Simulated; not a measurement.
# Mg2Cr4Cl8, a composed functional: a self-consistent calculation at fixed positions

Program: an electronic-structure code (development build), plane waves with its own PAW datasets. The cell is a known structure type with other elements put in, at an estimated volume. It was generated, and needn't be a real material.

## Input

Lengths are in Å, energies in eV and positions fractional. Keys for the starting density, mixing and convergence are left out.

```yaml
crystal:
  lattice:
    - [0.0, 5.32876593, 5.32876593]
    - [5.32876593, 0.0, 5.32876593]
    - [5.32876593, 5.32876593, 0.0]
  atoms:
    - { symbol: Mg, position: [0.125, 0.125, 0.125] }
    - { symbol: Mg, position: [0.875, 0.875, 0.875] }
    - { symbol: Cr, position: [0.5, 0.5, 0.5] }
    - { symbol: Cr, position: [0.0, 0.5, 0.5] }
    - { symbol: Cr, position: [0.5, 0.5, 0.0] }
    - { symbol: Cr, position: [0.5, 0.0, 0.5] }
    - { symbol: Cl, position: [0.2619, 0.2619, 0.2619] }
    - { symbol: Cl, position: [0.2857, 0.7381, 0.7381] }
    - { symbol: Cl, position: [0.2619, 0.2619, 0.7143] }
    - { symbol: Cl, position: [0.7381, 0.2857, 0.7381] }
    - { symbol: Cl, position: [0.7143, 0.2619, 0.2619] }
    - { symbol: Cl, position: [0.7381, 0.7381, 0.7381] }
    - { symbol: Cl, position: [0.2619, 0.7143, 0.2619] }
    - { symbol: Cl, position: [0.7381, 0.7381, 0.2857] }
kpoints:
  mp_grid: { grid: [3, 3, 3], shift: [0.0, 0.0, 0.0] }
magnetization:
  spin_polarized: false
scf:
  occupations: { method: fermi_dirac }
  lower_state_search: "off"
hamiltonian:
  pseudopotentials: { kind: paw }
  xc: { exchange: r2scan, correlation: pbesol }
basis:
  ecutwfc: 500
```

## Result

- Free energy: -26100.0963 eV per cell, -1864.2926 eV per atom (its zero depends on the PAW datasets)
- Energy extrapolated to zero smearing: -26099.7491 eV per cell
- Valence electrons: 132
- k-points at the start of the run: 4
- Spin: not polarised

Electrons near each atom are the smooth valence density's integral over a sphere (radii in Å: Mg 1.40, Cr 1.40, Cl 1.28). The spheres may overlap, only waves up to 11 Å⁻¹ are summed, and the values aren't ionic charges.

| Atom | Electrons |
|---|---|
| Mg 1 | 8.77 |
| Mg 2 | 8.77 |
| Cr 3 | 13.09 |
| Cr 4 | 13.09 |
| Cr 5 | 13.09 |
| Cr 6 | 13.09 |
| Cl 7 | 6.32 |
| Cl 8 | 6.32 |
| Cl 9 | 6.32 |
| Cl 10 | 6.32 |
| Cl 11 | 6.32 |
| Cl 12 | 6.32 |
| Cl 13 | 6.32 |
| Cl 14 | 6.32 |

Long-wave Fourier components of the smooth valence density, as its integral over the cell times exp(-iG·r), in electrons:

| h k l | d, Å | Re | Im |
|---|---|---|---|
| 0 0 1 | 6.153 | -18.1 | 0.00 |
| 0 1 0 | 6.153 | -18.1 | 0.00 |
| 1 0 0 | 6.153 | -18.1 | 0.00 |
| 1 1 1 | 6.153 | 18.1 | 0.00 |
| 1 2 1 | 3.768 | -15.9 | 0.00 |
| 2 1 1 | 3.768 | -15.9 | 0.00 |
| 0 1 -1 | 3.768 | 15.9 | 0.00 |
| 1 0 -1 | 3.768 | 15.9 | 0.00 |
| 1 1 2 | 3.768 | -15.9 | 0.00 |
| 1 -1 0 | 3.768 | 15.9 | 0.00 |
| 0 1 2 | 3.213 | -28.8 | 0.00 |
| 0 2 1 | 3.213 | -28.8 | 0.00 |
| 1 0 2 | 3.213 | -28.8 | 0.00 |
| 1 1 -1 | 3.213 | 28.8 | 0.00 |

This state isn't known to be the ground state.
